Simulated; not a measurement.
# NbBr6Rb2, B3LYP5: a self-consistent calculation at fixed positions

Program: an electronic-structure code (development build), plane waves with its own PAW datasets. The cell is a known structure type with other elements put in, at an estimated volume. It was generated, and needn't be a real material.

## Input

Lengths are in Å, energies in eV and positions fractional. Keys for the starting density, mixing and convergence are left out.

```yaml
crystal:
  lattice:
    - [3.657997, 6.335833, 0.0]
    - [-3.657997, 6.335833, 0.0]
    - [0.0, 0.0, 5.785166]
  atoms:
    - { symbol: Nb, position: [0.0, 0.0, 0.0] }
    - { symbol: Br, position: [0.156, 0.688, 0.202] }
    - { symbol: Br, position: [0.156, 0.156, 0.202] }
    - { symbol: Br, position: [0.688, 0.156, 0.202] }
    - { symbol: Br, position: [0.844, 0.312, 0.798] }
    - { symbol: Br, position: [0.312, 0.844, 0.798] }
    - { symbol: Br, position: [0.844, 0.844, 0.798] }
    - { symbol: Rb, position: [0.33333, 0.33334, 0.669] }
    - { symbol: Rb, position: [0.66667, 0.66666, 0.331] }
kpoints:
  mp_grid: { grid: [2, 2, 2], shift: [0, 0, 0] }
magnetization:
  spin_polarized: false
scf:
  occupations: { method: fermi_dirac }
hamiltonian:
  pseudopotentials: { kind: paw }
  xc: b3lyp5
basis:
  ecutwfc: 420
```

## Result

The hybrid ran on the mesh above. Its free energy and density were then corrected to a 3×3×3 mesh, by adding the change that a BLYP run showed between the two meshes.

- Free energy: -27857.3841 eV per cell, -3095.2649 eV per atom (its zero depends on the PAW datasets)
- Valence electrons: 73
- k-points at the start of the run: 4
- Spin: not polarised

Electrons near each atom are the smooth valence density's integral over a sphere (radii in Å: Nb 1.40, Br 1.40, Rb 1.40). The spheres may overlap, only waves up to 11 Å⁻¹ are summed, and the values aren't ionic charges.

| Atom | Electrons |
|---|---|
| Nb 1 | 12.26 |
| Br 2 | 6.36 |
| Br 3 | 6.36 |
| Br 4 | 6.36 |
| Br 5 | 6.36 |
| Br 6 | 6.36 |
| Br 7 | 6.36 |
| Rb 8 | 7.43 |
| Rb 9 | 7.43 |

Long-wave Fourier components of the smooth valence density, as its integral over the cell times exp(-iG·r), in electrons:

| h k l | d, Å | Re | Im |
|---|---|---|---|
| 0 1 0 | 6.336 | 12.2 | 0.00 |
| 1 0 0 | 6.336 | 12.2 | 0.00 |
| 1 1 0 | 6.336 | 12.2 | 0.00 |
| 0 0 1 | 5.785 | 13.7 | 0.00 |
| 0 1 1 | 4.272 | 16.2 | 0.00 |
| 0 1 -1 | 4.272 | 11.4 | 0.00 |
| 1 0 1 | 4.272 | 16.2 | 0.00 |
| 1 0 -1 | 4.272 | 11.4 | 0.00 |
| 1 1 1 | 4.272 | 11.4 | 0.00 |
| 1 1 -1 | 4.272 | 16.2 | 0.00 |
| 1 2 0 | 3.658 | 10.8 | 0.00 |
| 1 -1 0 | 3.658 | 10.8 | 0.00 |
| 2 1 0 | 3.658 | 10.8 | 0.00 |
| 0 2 0 | 3.168 | -6.73 | 0.00 |

This state isn't known to be the ground state.
